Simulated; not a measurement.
# Ge3Rh3Zr3, a composed functional: a self-consistent calculation at fixed positions

Program: an electronic-structure code (development build), plane waves with its own PAW datasets. The cell is a known structure type with other elements put in, at an estimated volume. It was generated, and needn't be a real material.

## Input

Lengths are in Å, energies in eV and positions fractional. Keys for the starting density, mixing and convergence are left out.

```yaml
crystal:
  lattice:
    - [3.360211, 5.820053, 0.0]
    - [-3.360211, 5.820053, 0.0]
    - [0.0, 0.0, 3.620869]
  atoms:
    - { symbol: Ge, position: [0.3333, 0.3334, 0.0] }
    - { symbol: Ge, position: [0.6667, 0.6666, 0.0] }
    - { symbol: Ge, position: [0.0, 0.0, 0.5] }
    - { symbol: Rh, position: [0.2589, 0.7411, 0.0] }
    - { symbol: Rh, position: [0.7411, 0.0, 0.0] }
    - { symbol: Rh, position: [0.0, 0.2589, 0.0] }
    - { symbol: Zr, position: [0.5914, 0.4086, 0.5] }
    - { symbol: Zr, position: [0.4086, 0.0, 0.5] }
    - { symbol: Zr, position: [0.0, 0.5914, 0.5] }
kpoints:
  mp_grid: { grid: [3, 3, 5], shift: [0.0, 0.0, 0.0] }
magnetization:
  spin_polarized: false
scf:
  occupations: { method: fermi_dirac }
  lower_state_search: "off"
hamiltonian:
  pseudopotentials: { kind: paw }
  xc: { exchange: r2scan, correlation: pbesol }
basis:
  ecutwfc: 500
```

## Result

- Free energy: -44808.3647 eV per cell, -4978.7072 eV per atom (its zero depends on the PAW datasets)
- Energy extrapolated to zero smearing: -44808.2576 eV per cell
- Valence electrons: 129
- k-points at the start of the run: 12
- Spin: not polarised

Electrons near each atom are the smooth valence density's integral over a sphere (radii in Å: Ge 1.40, Rh 1.40, Zr 1.40). The spheres may overlap, only waves up to 11 Å⁻¹ are summed, and the values aren't ionic charges.

| Atom | Electrons |
|---|---|
| Ge 1 | 13.68 |
| Ge 2 | 13.68 |
| Ge 3 | 13.63 |
| Rh 4 | 16.60 |
| Rh 5 | 16.60 |
| Rh 6 | 16.60 |
| Zr 7 | 10.13 |
| Zr 8 | 10.13 |
| Zr 9 | 10.13 |

Long-wave Fourier components of the smooth valence density, as the integral over the cell of the density times exp(-iG·r), in electrons:

| h k l | d, Å | Re | Im |
|---|---|---|---|
| 0 1 0 | 5.820 | 6.62 | 0.00 |
| 1 0 0 | 5.820 | 6.63 | 0.00 |
| 1 1 0 | 5.820 | 6.63 | 0.00 |
| 0 0 1 | 3.621 | 26.2 | 0.00 |
| 1 2 0 | 3.360 | 9.58 | 11.5 |
| 1 -1 0 | 3.360 | 9.58 | 11.5 |
| 2 1 0 | 3.360 | 9.58 | -11.5 |
| 0 1 1 | 3.074 | -5.85 | 0.00 |
| 0 1 -1 | 3.074 | -5.85 | 0.00 |
| 1 0 1 | 3.074 | -5.84 | 0.00 |
| 1 0 -1 | 3.074 | -5.84 | 0.00 |
| 1 1 1 | 3.074 | -5.84 | 0.00 |
| 1 1 -1 | 3.074 | -5.84 | 0.00 |
| 0 2 0 | 2.910 | -0.15 | 0.00 |

This state isn't known to be the ground state.
